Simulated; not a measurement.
# SnMnF6, a composed functional: a self-consistent calculation at fixed positions

Program: an electronic-structure code (development build), plane waves with its own PAW datasets. The cell is strained, with displaced atoms. It was generated, and needn't be a real material.

## Input

Lengths are in Å, energies in eV and positions fractional. Keys for the starting density, mixing and convergence are left out.

```yaml
crystal:
  lattice:
    - [2.695234, 4.656839, -0.003204]
    - [-2.672656, 4.643804, 0.004027]
    - [-0.013825, -3.0998, 4.65479]
  atoms:
    - { symbol: Sn, position: [0.987321, 0.989928, 0.022168] }
    - { symbol: Mn, position: [0.502, 0.485084, 0.506823] }
    - { symbol: F, position: [0.433455, 0.803387, 0.245486] }
    - { symbol: F, position: [0.049735, 0.439242, 0.268554] }
    - { symbol: F, position: [0.775217, 0.0328, 0.228842] }
    - { symbol: F, position: [0.544928, 0.20228, 0.720541] }
    - { symbol: F, position: [0.01804, 0.574355, 0.759811] }
    - { symbol: F, position: [0.177394, 0.9921, 0.727509] }
kpoints:
  mp_grid: { grid: [3, 3, 2], shift: [0, 0, 0] }
magnetization:
  spin_polarized: false
scf:
  occupations: { method: fermi_dirac }
hamiltonian:
  pseudopotentials: { kind: paw }
  xc: { preset: r2scan0, exx: 0.121 }
basis:
  ecutwfc: 500
```

## Result

The hybrid ran on the mesh above. Its free energy and density were then corrected to a 4×4×4 mesh, by adding the change that an r2SCAN run showed between the two meshes.

- Free energy: -14795.3151 eV per cell, -1849.4144 eV per atom (its zero depends on the PAW datasets)
- Valence electrons: 71
- k-points at the start of the run: 10
- Spin: not polarised

Electrons near each atom are the smooth valence density's integral over a sphere (radii in Å: Sn 1.40, Mn 1.40, F 0.96). The spheres may overlap, only waves up to 11 Å⁻¹ are summed, and the values aren't ionic charges.

| Atom | Electrons |
|---|---|
| Sn 1 | 12.35 |
| Mn 2 | 13.48 |
| F 3 | 6.69 |
| F 4 | 6.67 |
| F 5 | 6.78 |
| F 6 | 6.67 |
| F 7 | 6.72 |
| F 8 | 6.65 |

Long-wave Fourier components of the smooth valence density, as its integral over the cell times exp(-iG·r), in electrons:

| h k l | d, Å | Re | Im |
|---|---|---|---|
| 0 0 1 | 4.655 | -3.40 | -0.90 |
| 1 0 0 | 4.417 | 2.26 | -2.08 |
| 1 1 -1 | 4.412 | 3.16 | 0.53 |
| 0 1 0 | 4.406 | 3.04 | -1.04 |
| 1 0 -1 | 3.880 | 14.9 | 1.91 |
| 1 1 0 | 3.871 | 15.1 | 5.60 |
| 0 1 -1 | 3.860 | 15.5 | 4.77 |
| 0 1 1 | 2.793 | 21.6 | 1.27 |
| 1 1 -2 | 2.792 | 20.1 | 5.24 |
| 1 0 1 | 2.791 | 22.9 | 1.73 |
| 2 1 -1 | 2.690 | 2.60 | 2.06 |
| 1 -1 0 | 2.684 | 3.48 | 0.44 |
| 1 2 -1 | 2.679 | 2.61 | 7.21 |
| 1 0 -2 | 2.398 | -6.85 | 1.11 |

This state isn't known to be the ground state.
